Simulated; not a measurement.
# In3SnSb2, PBE: a self-consistent calculation at fixed positions

Program: an electronic-structure code (development build), plane waves with its own PAW datasets. The cell is a crystal's, with a point defect. It was generated, and needn't be a real material.

## Input

Lengths are in Å, energies in eV and positions fractional. Keys for the starting density, mixing and convergence are left out.

```yaml
crystal:
  lattice:
    - [5.311928, -0.023278, -0.014511]
    - [-2.676123, 4.54564, -0.006154]
    - [-0.01733, -0.018493, 6.354881]
  atoms:
    - { symbol: In, position: [0.045613, 0.042988, 0.997005] }
    - { symbol: Sn, position: [0.958935, 0.979635, 0.489354] }
    - { symbol: In, position: [0.398171, 0.666912, 0.754198] }
    - { symbol: In, position: [0.714357, 0.362604, 0.232325] }
    - { symbol: Sb, position: [0.345666, 0.681486, 0.216943] }
    - { symbol: Sb, position: [0.618303, 0.301367, 0.736193] }
kpoints:
  mp_grid: { grid: [4, 4, 3], shift: [0.0, 0.0, 0.5] }
magnetization:
  spin_polarized: false
scf:
  occupations: { method: fermi_dirac, width: 0.0407 }
  lower_state_search: "off"
hamiltonian:
  pseudopotentials: { kind: paw }
  xc: pbe
basis:
  ecutwfc: 420
```

## Result

- Free energy: -35785.6530 eV per cell, -5964.2755 eV per atom (its zero depends on the PAW datasets)
- Energy extrapolated to zero smearing: -35785.6432 eV per cell
- Valence electrons: 83
- k-points at the start of the run: 26
- Spin: not polarised

Electrons near each atom are the smooth valence density's integral over a sphere (radii in Å: In 1.40, Sn 1.40, Sb 1.40). The spheres may overlap, only waves up to 11 Å⁻¹ are summed, and the values aren't ionic charges.

| Atom | Electrons |
|---|---|
| In 1 | 11.42 |
| Sn 2 | 12.12 |
| In 3 | 11.52 |
| In 4 | 11.45 |
| Sb 5 | 13.08 |
| Sb 6 | 13.11 |

Long-wave Fourier components of the smooth valence density, as its integral over the cell times exp(-iG·r), in electrons:

| h k l | d, Å | Re | Im |
|---|---|---|---|
| 0 0 1 | 6.355 | 2.27 | -0.29 |
| 1 -1 0 | 4.601 | 2.76 | 2.49 |
| 1 0 0 | 4.566 | -5.43 | 1.97 |
| 0 1 0 | 4.534 | 0.24 | -0.68 |
| 1 -1 -1 | 3.730 | -4.22 | -4.03 |
| 1 -1 1 | 3.724 | 0.41 | 5.46 |
| 1 0 -1 | 3.721 | -0.38 | 1.02 |
| 0 1 -1 | 3.701 | -6.95 | -3.11 |
| 1 0 1 | 3.694 | -2.86 | -13.9 |
| 0 1 1 | 3.680 | 2.46 | 0.46 |
| 0 0 2 | 3.177 | -16.9 | -5.23 |
| 2 -1 0 | 2.656 | 39.1 | -4.18 |
| 1 -2 0 | 2.637 | 42.1 | -0.39 |
| 1 0 -2 | 2.617 | 29.8 | -5.72 |

This state isn't known to be the ground state.
